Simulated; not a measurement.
# Ga3Yb3Cl3, RPBE: a self-consistent calculation at fixed positions

Program: an electronic-structure code (development build), plane waves with its own PAW datasets. The cell is a known structure type with other elements put in, at an estimated volume. It was generated, and needn't be a real material.

## Input

Lengths are in Å, energies in eV and positions fractional. Keys for the starting density, mixing and convergence are left out.

```yaml
crystal:
  lattice:
    - [7.60725292, 0.0, 0.0]
    - [-3.80362646, 6.58807922, 0.0]
    - [0.0, 0.0, 4.5991759]
  atoms:
    - { symbol: Ga, position: [0.3333, 0.6667, 0.5] }
    - { symbol: Ga, position: [0.6667, 0.3333, 0.5] }
    - { symbol: Ga, position: [0.0, 0.0, 0.0] }
    - { symbol: Yb, position: [0.2415, 0.0, 0.5] }
    - { symbol: Yb, position: [0.7585, 0.7585, 0.5] }
    - { symbol: Yb, position: [0.0, 0.2415, 0.5] }
    - { symbol: Cl, position: [0.57829, 0.0, 0.0] }
    - { symbol: Cl, position: [0.42171, 0.42171, 0.0] }
    - { symbol: Cl, position: [0.0, 0.57829, 0.0] }
kpoints:
  mp_grid: { grid: [3, 3, 4], shift: [0.0, 0.0, 0.0] }
magnetization:
  spin_polarized: false
scf:
  occupations: { method: cold, width: 0.1403 }
  lower_state_search: "off"
hamiltonian:
  pseudopotentials: { kind: paw }
  xc: rpbe
basis:
  ecutwfc: 420
```

## Result

- Free energy: -56040.3546 eV per cell, -6226.7061 eV per atom (its zero depends on the PAW datasets)
- Energy extrapolated to zero smearing: -56040.3541 eV per cell
- Valence electrons: 132
- k-points at the start of the run: 12
- Spin: not polarised

Electrons near each atom are the smooth valence density's integral over a sphere (radii in Å: Ga 1.40, Yb 1.40, Cl 1.28). The spheres may overlap, only waves up to 11 Å⁻¹ are summed, and the values aren't ionic charges.

| Atom | Electrons |
|---|---|
| Ga 1 | 11.73 |
| Ga 2 | 11.73 |
| Ga 3 | 12.07 |
| Yb 4 | 22.10 |
| Yb 5 | 22.10 |
| Yb 6 | 22.10 |
| Cl 7 | 6.13 |
| Cl 8 | 6.13 |
| Cl 9 | 6.13 |

Long-wave Fourier components of the smooth valence density, as its integral over the cell times exp(-iG·r), in electrons:

| h k l | d, Å | Re | Im |
|---|---|---|---|
| 0 1 0 | 6.588 | 19.5 | 0.00 |
| 1 0 0 | 6.588 | 19.5 | 0.00 |
| 1 -1 0 | 6.588 | 19.5 | 0.00 |
| 0 0 1 | 4.599 | -54.7 | 0.00 |
| 1 1 0 | 3.804 | 8.64 | -26.7 |
| 2 -1 0 | 3.804 | 8.64 | 26.7 |
| 1 -2 0 | 3.804 | 8.64 | -26.7 |
| 0 1 1 | 3.771 | -3.76 | 0.00 |
| 0 1 -1 | 3.771 | -3.76 | 0.00 |
| 1 0 1 | 3.771 | -3.76 | 0.00 |
| 1 0 -1 | 3.771 | -3.76 | 0.00 |
| 1 -1 1 | 3.771 | -3.75 | 0.00 |
| 1 -1 -1 | 3.771 | -3.75 | 0.00 |
| 0 2 0 | 3.294 | -8.34 | 0.00 |

This state isn't known to be the ground state.
